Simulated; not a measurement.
# Tm2Ge4, a composed functional: a self-consistent calculation at fixed positions

Program: an electronic-structure code (development build), plane waves with its own PAW datasets. The cell matches entry 4001134 of the Crystallography Open Database, at 1.031 times its volume per atom.

## Input

Lengths are in Å, energies in eV and positions fractional. Keys for the starting density, mixing and convergence are left out.

```yaml
crystal:
  lattice:
    - [2.01888406, 7.93966439, 0.0]
    - [2.01888406, -7.93966439, 0.0]
    - [0.0, 0.0, -3.89977485]
  atoms:
    - { symbol: Tm, position: [0.10358, 0.89642, 0.75] }
    - { symbol: Tm, position: [0.89642, 0.10358, 0.25] }
    - { symbol: Ge, position: [0.7473, 0.2527, 0.75] }
    - { symbol: Ge, position: [0.2527, 0.7473, 0.25] }
    - { symbol: Ge, position: [0.44727, 0.55273, 0.75] }
    - { symbol: Ge, position: [0.55273, 0.44727, 0.25] }
kpoints:
  mp_grid: { grid: [5, 5, 5], shift: [0.5, 0.5, 0.0] }
magnetization:
  spin_polarized: false
scf:
  occupations: { method: gaussian, width: 0.0674 }
  lower_state_search: "off"
hamiltonian:
  pseudopotentials: { kind: paw }
  xc:
    exchange: { pbe: { weight: 1.0, kappa: 0.823, mu: 0.1749 } }
    correlation: lyp
basis:
  ecutwfc: 420
```

## Result

- Free energy: -42781.3369 eV per cell, -7130.2228 eV per atom (its zero depends on the PAW datasets)
- Energy extrapolated to zero smearing: -42781.3080 eV per cell
- Valence electrons: 102
- k-points at the start of the run: 27
- Spin: not polarised

Electrons near each atom are the smooth valence density's integral over a sphere (radii in Å: Tm 1.40, Ge 1.40). The spheres may overlap, only waves up to 11 Å⁻¹ are summed, and the values aren't ionic charges.

| Atom | Electrons |
|---|---|
| Tm 1 | 20.94 |
| Tm 2 | 20.94 |
| Ge 3 | 12.84 |
| Ge 4 | 12.84 |
| Ge 5 | 13.09 |
| Ge 6 | 13.09 |

Long-wave Fourier components of the smooth valence density, as its integral over the cell times exp(-iG·r), in electrons:

| h k l | d, Å | Re | Im |
|---|---|---|---|
| 1 -1 0 | 7.940 | 5.89 | 0.00 |
| 2 -2 0 | 3.970 | -3.57 | 0.00 |
| 0 1 0 | 3.913 | 7.34 | 0.00 |
| 1 0 0 | 3.913 | 7.34 | 0.00 |
| 1 -1 1 | 3.500 | 20.7 | 0.00 |
| 1 -1 -1 | 3.500 | -20.7 | 0.00 |
| 1 -2 0 | 3.210 | -22.1 | 0.00 |
| 2 -1 0 | 3.210 | -22.1 | 0.00 |
| 2 -2 1 | 2.782 | -3.87 | 0.00 |
| 2 -2 -1 | 2.782 | 3.87 | 0.00 |
| 0 1 1 | 2.762 | -5.73 | 0.00 |
| 0 1 -1 | 2.762 | 5.73 | 0.00 |
| 1 0 1 | 2.762 | 5.73 | 0.00 |
| 1 0 -1 | 2.762 | -5.73 | 0.00 |

This state isn't known to be the ground state.
